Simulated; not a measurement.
# Cr4Be2, PBE with spin-orbit coupling: a self-consistent calculation at fixed positions

Program: an electronic-structure code (development build), plane waves with its own PAW datasets. The cell is a known structure type with other elements put in, at an estimated volume. It was generated, and needn't be a real material.

## Input

Lengths are in Å, energies in eV and positions fractional. Keys for the starting density, mixing and convergence are left out.

```yaml
crystal:
  lattice:
    - [0.0, 4.23045174, 0.0]
    - [4.23045174, 0.0, 0.0]
    - [2.11522587, 2.11522587, -4.04784761]
  atoms:
    - { symbol: Cr, position: [0.375, 0.375, 0.75], spin: 3, spin_axis: [0.42025, 0.42025, -0.80422] }
    - { symbol: Cr, position: [0.625, 0.125, 0.25], spin: -3, spin_axis: [0.42025, 0.42025, -0.80422] }
    - { symbol: Cr, position: [0.875, 0.875, 0.75], spin: 3, spin_axis: [0.42025, 0.42025, -0.80422] }
    - { symbol: Cr, position: [0.125, 0.625, 0.25], spin: -3, spin_axis: [0.42025, 0.42025, -0.80422] }
    - { symbol: Be, position: [0.0, 0.0, 0.0] }
    - { symbol: Be, position: [0.75, 0.25, 0.5] }
kpoints:
  mp_grid: { grid: [5, 5, 5], shift: [0.0, 0.0, 0.5] }
magnetization:
  noncollinear: true
  spin_orbit: true
scf:
  occupations: { method: fermi_dirac }
hamiltonian:
  pseudopotentials: { kind: paw_fr }
  xc: pbe
basis:
  ecutwfc: 420
```

## Result

- Free energy: -13683.5524 eV per cell, -2280.5921 eV per atom (its zero depends on the PAW datasets)
- Energy extrapolated to zero smearing: -13683.4478 eV per cell
- Valence electrons: 60
- k-points at the start of the run: 75
- Spin: spinor wavefunctions
- Total spin moment of the cell: about (0.0, 0.0, 0.0) μB

Electrons near each atom are the smooth valence density's integral over a sphere (radii in Å: Cr 1.40, Be 1.31). The spheres may overlap, only waves up to 11 Å⁻¹ are summed, and the values aren't ionic charges. The spin moments are the program's own, under a smooth weight round each atom that overlaps its neighbours', so an atom can show some of a neighbour's spin and they needn't add up to the total.

| Atom | Electrons | Spin moment (x, y, z), μB |
|---|---|---|
| Cr 1 | 13.63 | 0.14, 0.13, -1.60 |
| Cr 2 | 13.63 | -0.15, -0.14, 1.60 |
| Cr 3 | 13.63 | 0.14, 0.15, -1.60 |
| Cr 4 | 13.63 | -0.13, -0.14, 1.60 |
| Be 5 | 4.86 | 0.00, 0.00, 0.00 |
| Be 6 | 4.86 | 0.00, 0.00, 0.00 |

Long-wave Fourier components of the smooth valence density, as its integral over the cell times exp(-iG·r), in electrons:

| h k l | d, Å | Re | Im |
|---|---|---|---|
| 0 1 0 | 3.749 | 1.12 | -1.12 |
| 0 1 1 | 3.749 | 1.12 | 1.12 |
| 1 0 0 | 3.749 | 1.12 | 1.12 |
| 1 0 1 | 3.749 | 1.12 | -1.12 |
| 1 1 0 | 2.406 | 0.74 | 31.6 |
| 1 1 2 | 2.406 | 0.74 | -31.6 |
| 1 -1 1 | 2.406 | 0.74 | 31.6 |
| 1 -1 -1 | 2.406 | 0.74 | -31.6 |
| 0 1 2 | 2.275 | 0.30 | -0.30 |
| 0 1 -1 | 2.275 | 0.30 | 0.30 |
| 1 0 2 | 2.275 | 0.30 | 0.30 |
| 1 0 -1 | 2.275 | 0.30 | -0.30 |
| 0 2 1 | 2.115 | -27.6 | 0.00 |
| 2 0 1 | 2.115 | -27.6 | 0.00 |

This state isn't known to be the ground state.
